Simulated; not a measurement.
# Rb2KF6V, a composed functional: a self-consistent calculation at fixed positions

Program: an electronic-structure code (development build), plane waves with its own PAW datasets. The cell matches entry 1534153 of the Crystallography Open Database, at 0.988 times its volume per atom.

## Input

Lengths are in Å, energies in eV and positions fractional. Keys for the starting density, mixing and convergence are left out.

```yaml
crystal:
  lattice:
    - [0.0, 4.408974, 4.408974]
    - [4.408974, 0.0, 4.408974]
    - [4.408974, 4.408974, 0.0]
  atoms:
    - { symbol: Rb, position: [0.25, 0.25, 0.25] }
    - { symbol: Rb, position: [0.75, 0.75, 0.75] }
    - { symbol: K, position: [0.5, 0.5, 0.5] }
    - { symbol: F, position: [0.78, 0.22, 0.22] }
    - { symbol: F, position: [0.22, 0.78, 0.22] }
    - { symbol: F, position: [0.22, 0.78, 0.78] }
    - { symbol: F, position: [0.78, 0.22, 0.78] }
    - { symbol: F, position: [0.22, 0.22, 0.78] }
    - { symbol: F, position: [0.78, 0.78, 0.22] }
    - { symbol: V, position: [0.0, 0.0, 0.0] }
kpoints:
  mp_grid: { grid: [4, 4, 4], shift: [0.0, 0.0, 0.0] }
magnetization:
  spin_polarized: false
scf:
  occupations: { method: methfessel_paxton, width: 0.1053 }
  lower_state_search: "off"
hamiltonian:
  pseudopotentials: { kind: paw }
  xc: { exchange: b88, correlation: pbe }
total_charge: 1
basis:
  ecutwfc: 420
```

## Result

- Free energy: -15896.7361 eV per cell, -1589.6736 eV per atom (its zero depends on the PAW datasets)
- Energy extrapolated to zero smearing: -15896.7270 eV per cell
- Valence electrons: 81
- k-points at the start of the run: 8
- Spin: not polarised

Electrons near each atom are the smooth valence density's integral over a sphere (radii in Å: Rb 1.40, K 1.40, F 0.96, V 1.40). The spheres may overlap, only waves up to 11 Å⁻¹ are summed, and the values aren't ionic charges.

| Atom | Electrons |
|---|---|
| Rb 1 | 7.43 |
| Rb 2 | 7.43 |
| K 3 | 7.93 |
| F 4 | 6.68 |
| F 5 | 6.68 |
| F 6 | 6.68 |
| F 7 | 6.68 |
| F 8 | 6.68 |
| F 9 | 6.68 |
| V 10 | 12.79 |

Long-wave Fourier components of the smooth valence density, as its integral over the cell times exp(-iG·r), in electrons:

| h k l | d, Å | Re | Im |
|---|---|---|---|
| 0 0 1 | 5.091 | 10.8 | 0.00 |
| 0 1 0 | 5.091 | 10.8 | 0.00 |
| 1 0 0 | 5.091 | 10.8 | 0.00 |
| 1 1 1 | 5.091 | 10.8 | 0.00 |
| 0 1 1 | 4.409 | 18.1 | 0.00 |
| 1 0 1 | 4.409 | 18.1 | 0.00 |
| 1 1 0 | 4.409 | 18.1 | 0.00 |
| 0 1 -1 | 3.118 | 12.7 | 0.00 |
| 1 0 -1 | 3.118 | 12.7 | 0.00 |
| 1 1 2 | 3.118 | 12.7 | 0.00 |
| 1 2 1 | 3.118 | 12.7 | 0.00 |
| 1 -1 0 | 3.118 | 12.7 | 0.00 |
| 2 1 1 | 3.118 | 12.7 | 0.00 |
| 0 1 2 | 2.659 | 1.22 | 0.00 |

This state isn't known to be the ground state.
